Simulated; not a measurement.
# N2CeSr, PBE: a self-consistent calculation at fixed positions

Program: an electronic-structure code (development build), plane waves with its own PAW datasets. The cell matches entry 1532026 of the Crystallography Open Database, at 1.015 times its volume per atom.

## Input

Lengths are in Å, energies in eV and positions fractional. Keys for the starting density, mixing and convergence are left out.

```yaml
crystal:
  lattice:
    - [1.819972, 3.152284, 0.0]
    - [-1.819972, 3.152284, 0.0]
    - [-1.819972, 1.050758, 6.015989]
  atoms:
    - { symbol: "N", position: [0.2361, 0.5278, 0.7083] }
    - { symbol: "N", position: [0.7639, 0.4722, 0.2917] }
    - { symbol: Ce, position: [0.5, 0.0, 0.5] }
    - { symbol: Sr, position: [0.0, 0.0, 0.0] }
kpoints:
  mp_grid: { grid: [6, 6, 3], shift: [0.0, 0.5, 0.5] }
magnetization:
  spin_polarized: false
scf:
  occupations: { method: fermi_dirac }
  lower_state_search: "off"
hamiltonian:
  pseudopotentials: { kind: paw }
  xc: pbe
basis:
  ecutwfc: 420
```

## Result

- Free energy: -10892.5036 eV per cell, -2723.1259 eV per atom (its zero depends on the PAW datasets)
- Energy extrapolated to zero smearing: -10892.5027 eV per cell
- Valence electrons: 32
- k-points at the start of the run: 33
- Spin: not polarised

Electrons near each atom are the smooth valence density's integral over a sphere (radii in Å: N 1.02, Ce 1.40, Sr 1.40). The spheres may overlap, only waves up to 11 Å⁻¹ are summed, and the values aren't ionic charges.

| Atom | Electrons |
|---|---|
| N 1 | 4.75 |
| N 2 | 4.75 |
| Ce 3 | 9.45 |
| Sr 4 | 8.14 |

Long-wave Fourier components of the smooth valence density, as its integral over the cell times exp(-iG·r), in electrons:

| h k l | d, Å | Re | Im |
|---|---|---|---|
| 0 0 1 | 6.016 | -3.75 | 0.00 |
| 1 0 0 | 3.105 | 0.70 | 0.00 |
| 1 1 0 | 3.105 | 0.70 | 0.00 |
| 0 1 1 | 3.105 | 0.70 | 0.00 |
| 0 0 2 | 3.008 | 3.11 | 0.00 |
| 1 0 -1 | 2.976 | 2.25 | 0.00 |
| 1 1 1 | 2.976 | 2.25 | 0.00 |
| 0 1 0 | 2.976 | 2.25 | 0.00 |
| 1 1 -1 | 2.584 | 13.0 | 0.00 |
| 0 1 2 | 2.584 | 13.0 | 0.00 |
| 1 0 1 | 2.584 | 13.0 | 0.00 |
| 1 1 2 | 2.374 | 2.86 | 0.00 |
| 0 1 -1 | 2.374 | 2.86 | 0.00 |
| 1 0 -2 | 2.374 | 2.86 | 0.00 |

This state isn't known to be the ground state.
